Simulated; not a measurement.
# PSi, PBE: a self-consistent calculation at fixed positions

Program: an electronic-structure code (development build), plane waves with its own PAW datasets. The cell is strained, with displaced atoms. It was generated, and needn't be a real material.

## Input

Lengths are in Å, energies in eV and positions fractional. Keys for the starting density, mixing and convergence are left out.

```yaml
crystal:
  lattice:
    - [0.003214, 2.527435, 2.518134]
    - [2.604864, -0.038412, 2.55976]
    - [2.643201, 2.607399, -0.076749]
  atoms:
    - { symbol: P, position: [0.242365, 0.226577, 0.30591] }
    - { symbol: Si, position: [0.03543, 0.033876, 0.900053] }
kpoints:
  mp_grid: { grid: [6, 6, 6], shift: [0.5, 0.5, 0.5] }
magnetization:
  spin_polarized: false
scf:
  occupations: { method: fermi_dirac }
  lower_state_search: "off"
hamiltonian:
  pseudopotentials: { kind: paw }
  xc: pbe
basis:
  ecutwfc: 420
```

## Result

- Free energy: -1389.4363 eV per cell, -694.7181 eV per atom (its zero depends on the PAW datasets)
- Energy extrapolated to zero smearing: -1389.4172 eV per cell
- Valence electrons: 9
- k-points at the start of the run: 108
- Spin: not polarised

Electrons near each atom are the smooth valence density's integral over a sphere (radii in Å: P 1.39, Si 1.40). The spheres may overlap, only waves up to 11 Å⁻¹ are summed, and the values aren't ionic charges.

| Atom | Electrons |
|---|---|
| P 1 | 5.11 |
| Si 2 | 3.97 |

Long-wave Fourier components of the smooth valence density, as its integral over the cell times exp(-iG·r), in electrons:

| h k l | d, Å | Re | Im |
|---|---|---|---|
| 0 0 1 | 3.072 | 0.13 | -1.04 |
| 0 1 0 | 3.013 | 1.35 | -2.06 |
| 1 1 1 | 2.952 | 1.29 | 1.94 |
| 1 0 0 | 2.947 | 1.10 | -1.99 |
| 0 1 1 | 2.622 | -0.66 | 0.60 |
| 1 0 1 | 2.584 | -0.60 | 0.68 |
| 1 1 0 | 2.575 | -0.64 | -0.57 |
| 0 1 -1 | 1.867 | 0.00 | 0.14 |
| 1 1 2 | 1.855 | -0.03 | -0.14 |
| 1 0 -1 | 1.849 | -0.05 | 0.14 |
| 1 -1 0 | 1.827 | 0.09 | -0.01 |
| 1 2 1 | 1.825 | 0.09 | 0.00 |
| 0 1 2 | 1.596 | -0.21 | -0.39 |
| 1 0 2 | 1.589 | -0.22 | -0.35 |

This state isn't known to be the ground state.
